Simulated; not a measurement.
# Ti4Te8, PBE: a self-consistent calculation at fixed positions

Program: an electronic-structure code (development build), plane waves with its own PAW datasets. The cell is a slab in vacuum. It was generated, and needn't be a real material.

## Input

Lengths are in Å, energies in eV and positions fractional. Keys for the starting density, mixing and convergence are left out.

```yaml
crystal:
  lattice:
    - [13.762894, 0.0, 0.0]
    - [-0.003781, -7.04421, 0.0]
    - [0.0, 0.0, 13.660805]
  atoms:
    - { symbol: Ti, position: [0.984847, 0.405949, 0.124306] }
    - { symbol: Ti, position: [0.489172, 0.23325, 0.187832] }
    - { symbol: Ti, position: [0.007944, 0.803767, 0.098019] }
    - { symbol: Ti, position: [0.484725, 0.065727, 0.016779] }
    - { symbol: Te, position: [0.103028, 0.106311, 0.1607] }
    - { symbol: Te, position: [0.589873, 0.532616, 0.138813] }
    - { symbol: Te, position: [0.327258, 0.301823, 0.062634] }
    - { symbol: Te, position: [0.844722, 0.376988, 0.216142] }
    - { symbol: Te, position: [0.38794, 0.811533, 0.056196] }
    - { symbol: Te, position: [0.903982, 0.150505, 0.016961] }
    - { symbol: Te, position: [0.142134, 0.583614, 0.181504] }
    - { symbol: Te, position: [0.636289, 0.034867, 0.130796] }
kpoints:
  mp_grid: { grid: [2, 3, 1], shift: [0.5, 0.5, 0.0] }
magnetization:
  spin_polarized: false
scf:
  occupations: { method: fermi_dirac }
  lower_state_search: "off"
hamiltonian:
  pseudopotentials: { kind: paw }
  xc: pbe
basis:
  ecutwfc: 420
```

## Result

- Free energy: -65834.6502 eV per cell, -5486.2209 eV per atom (its zero depends on the PAW datasets)
- Energy extrapolated to zero smearing: -65834.4196 eV per cell
- Valence electrons: 176
- k-points at the start of the run: 3
- Spin: not polarised

Electrons near each atom are the smooth valence density's integral over a sphere (radii in Å: Ti 1.40, Te 1.40). The spheres may overlap, only waves up to 11 Å⁻¹ are summed, and the values aren't ionic charges.

| Atom | Electrons |
|---|---|
| Ti 1 | 11.25 |
| Ti 2 | 10.85 |
| Ti 3 | 10.65 |
| Ti 4 | 11.13 |
| Te 5 | 14.11 |
| Te 6 | 14.01 |
| Te 7 | 14.03 |
| Te 8 | 14.19 |
| Te 9 | 14.19 |
| Te 10 | 14.11 |
| Te 11 | 14.14 |
| Te 12 | 14.16 |

Long-wave Fourier components of the smooth valence density, as its integral over the cell times exp(-iG·r), in electrons:

| h k l | d, Å | Re | Im |
|---|---|---|---|
| 1 0 0 | 13.763 | 1.40 | -4.89 |
| 0 0 1 | 13.661 | 117 | -106 |
| 1 0 1 | 9.695 | -5.73 | -15.8 |
| 1 0 -1 | 9.695 | -6.59 | -0.73 |
| 0 1 0 | 7.044 | 3.13 | -34.5 |
| 2 0 0 | 6.881 | 40.6 | 2.10 |
| 0 0 2 | 6.830 | 9.38 | -111 |
| 1 -1 0 | 6.272 | -24.8 | 3.86 |
| 1 1 0 | 6.269 | -0.47 | -2.61 |
| 0 1 1 | 6.261 | -6.04 | -6.61 |
| 0 1 -1 | 6.261 | 35.3 | -32.7 |
| 2 0 1 | 6.146 | 13.4 | -8.61 |
| 2 0 -1 | 6.146 | 49.5 | 32.6 |
| 1 0 2 | 6.118 | -22.1 | -10.7 |

This state isn't known to be the ground state.
